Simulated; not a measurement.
# NbAlF6, a composed functional: a self-consistent calculation at fixed positions

Program: an electronic-structure code (development build), plane waves with its own PAW datasets. The cell is a known structure type with other elements put in, at an estimated volume. It was generated, and needn't be a real material.

## Input

Lengths are in Å, energies in eV and positions fractional. Keys for the starting density, mixing and convergence are left out.

```yaml
crystal:
  lattice:
    - [0.0, 5.64199155, 0.0]
    - [5.64199155, 0.0, 0.0]
    - [2.82099578, 2.82099578, -4.30415475]
  atoms:
    - { symbol: Nb, position: [0.0, 0.0, 0.0] }
    - { symbol: Al, position: [0.5, 0.5, 0.0] }
    - { symbol: F, position: [0.244, 0.244, 0.0] }
    - { symbol: F, position: [0.244, 0.756, 0.0] }
    - { symbol: F, position: [0.756, 0.756, 0.0] }
    - { symbol: F, position: [0.756, 0.244, 0.0] }
    - { symbol: F, position: [0.216, 0.216, 0.568] }
    - { symbol: F, position: [0.784, 0.784, 0.432] }
kpoints:
  mp_grid: { grid: [4, 4, 4], shift: [0.0, 0.0, 0.0] }
magnetization:
  spin_polarized: false
scf:
  occupations: { method: gaussian, width: 0.2323 }
  lower_state_search: "off"
hamiltonian:
  pseudopotentials: { kind: paw }
  xc: { exchange: { b88: 0.81, slater: 0.19 }, correlation: pbe }
basis:
  ecutwfc: 420
```

## Result

- Free energy: -9900.9787 eV per cell, -1237.6223 eV per atom (its zero depends on the PAW datasets)
- Energy extrapolated to zero smearing: -9900.8546 eV per cell
- Valence electrons: 58
- k-points at the start of the run: 13
- Spin: not polarised

Electrons near each atom are the smooth valence density's integral over a sphere (radii in Å: Nb 1.40, Al 1.40, F 0.96). The spheres may overlap, only waves up to 11 Å⁻¹ are summed, and the values aren't ionic charges.

| Atom | Electrons |
|---|---|
| Nb 1 | 12.42 |
| Al 2 | 2.07 |
| F 3 | 6.76 |
| F 4 | 6.76 |
| F 5 | 6.76 |
| F 6 | 6.76 |
| F 7 | 6.76 |
| F 8 | 6.76 |

Long-wave Fourier components of the smooth valence density, as its integral over the cell times exp(-iG·r), in electrons:

| h k l | d, Å | Re | Im |
|---|---|---|---|
| 0 1 1 | 4.719 | 11.7 | 0.00 |
| 1 0 1 | 4.719 | 11.7 | 0.00 |
| 0 1 0 | 4.719 | 11.7 | 0.00 |
| 1 0 0 | 4.719 | 11.7 | 0.00 |
| 0 0 1 | 4.304 | 23.6 | 0.00 |
| 1 1 1 | 3.990 | 21.7 | 0.00 |
| 1 -1 0 | 3.990 | 21.7 | 0.00 |
| 1 1 0 | 2.926 | -2.93 | 0.00 |
| 1 1 2 | 2.926 | -2.93 | 0.00 |
| 1 -1 1 | 2.926 | -2.93 | 0.00 |
| 1 -1 -1 | 2.926 | -2.93 | 0.00 |
| 0 2 1 | 2.821 | -4.00 | 0.00 |
| 2 0 1 | 2.821 | -4.00 | 0.00 |
| 0 1 2 | 2.558 | 0.21 | 0.00 |

This state isn't known to be the ground state.
